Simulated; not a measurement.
# GaPt, r2SCAN: a self-consistent calculation at fixed positions

Program: an electronic-structure code (development build), plane waves with its own PAW datasets. The cell is a known structure type with other elements put in, then strained and with its atoms displaced. It was generated, and needn't be a real material.

## Input

Lengths are in Å, energies in eV and positions fractional. Keys for the starting density, mixing and convergence are left out.

```yaml
crystal:
  lattice:
    - [3.073657, 0.000497, 0.03157]
    - [0.000497, 3.026799, 0.010307]
    - [0.03157, 0.010307, 3.070618]
  atoms:
    - { symbol: Ga, position: [0.022962, 0.970853, 0.97394] }
    - { symbol: Pt, position: [0.538322, 0.475808, 0.490975] }
kpoints:
  mp_grid: { grid: [6, 6, 6], shift: [0.5, 0.0, 0.5] }
magnetization:
  spin_polarized: false
scf:
  occupations: { method: fermi_dirac, width: 0.0149 }
  lower_state_search: "off"
hamiltonian:
  pseudopotentials: { kind: paw }
  xc: r2scan
basis:
  ecutwfc: 500
```

## Result

- Free energy: -16327.9925 eV per cell, -8163.9962 eV per atom (its zero depends on the PAW datasets)
- Energy extrapolated to zero smearing: -16327.9920 eV per cell
- Valence electrons: 31
- k-points at the start of the run: 108
- Spin: not polarised

Electrons near each atom are the smooth valence density's integral over a sphere (radii in Å: Ga 1.40, Pt 1.40). The spheres may overlap, only waves up to 11 Å⁻¹ are summed, and the values aren't ionic charges.

| Atom | Electrons |
|---|---|
| Ga 1 | 12.31 |
| Pt 2 | 17.25 |

Long-wave Fourier components of the smooth valence density, as its integral over the cell times exp(-iG·r), in electrons:

| h k l | d, Å | Re | Im |
|---|---|---|---|
| 1 0 0 | 3.073 | -1.75 | 1.35 |
| 0 0 1 | 3.070 | -2.08 | 0.88 |
| 0 1 0 | 3.027 | -1.92 | 0.00 |
| 1 0 1 | 2.195 | 14.7 | -1.22 |
| 0 1 1 | 2.163 | 14.0 | 4.00 |
| 1 1 0 | 2.157 | 14.5 | -0.36 |
| 1 -1 0 | 2.156 | 13.6 | -5.12 |
| 1 0 -1 | 2.150 | 13.8 | -4.32 |
| 0 1 -1 | 2.148 | 14.5 | 0.83 |
| 1 1 1 | 1.781 | 1.11 | 1.44 |
| 1 -1 1 | 1.772 | 1.46 | 0.64 |
| 1 -1 -1 | 1.757 | 1.06 | -0.80 |
| 1 1 -1 | 1.749 | 1.33 | -0.07 |
| 2 0 0 | 1.537 | 8.47 | -3.23 |

This state isn't known to be the ground state.
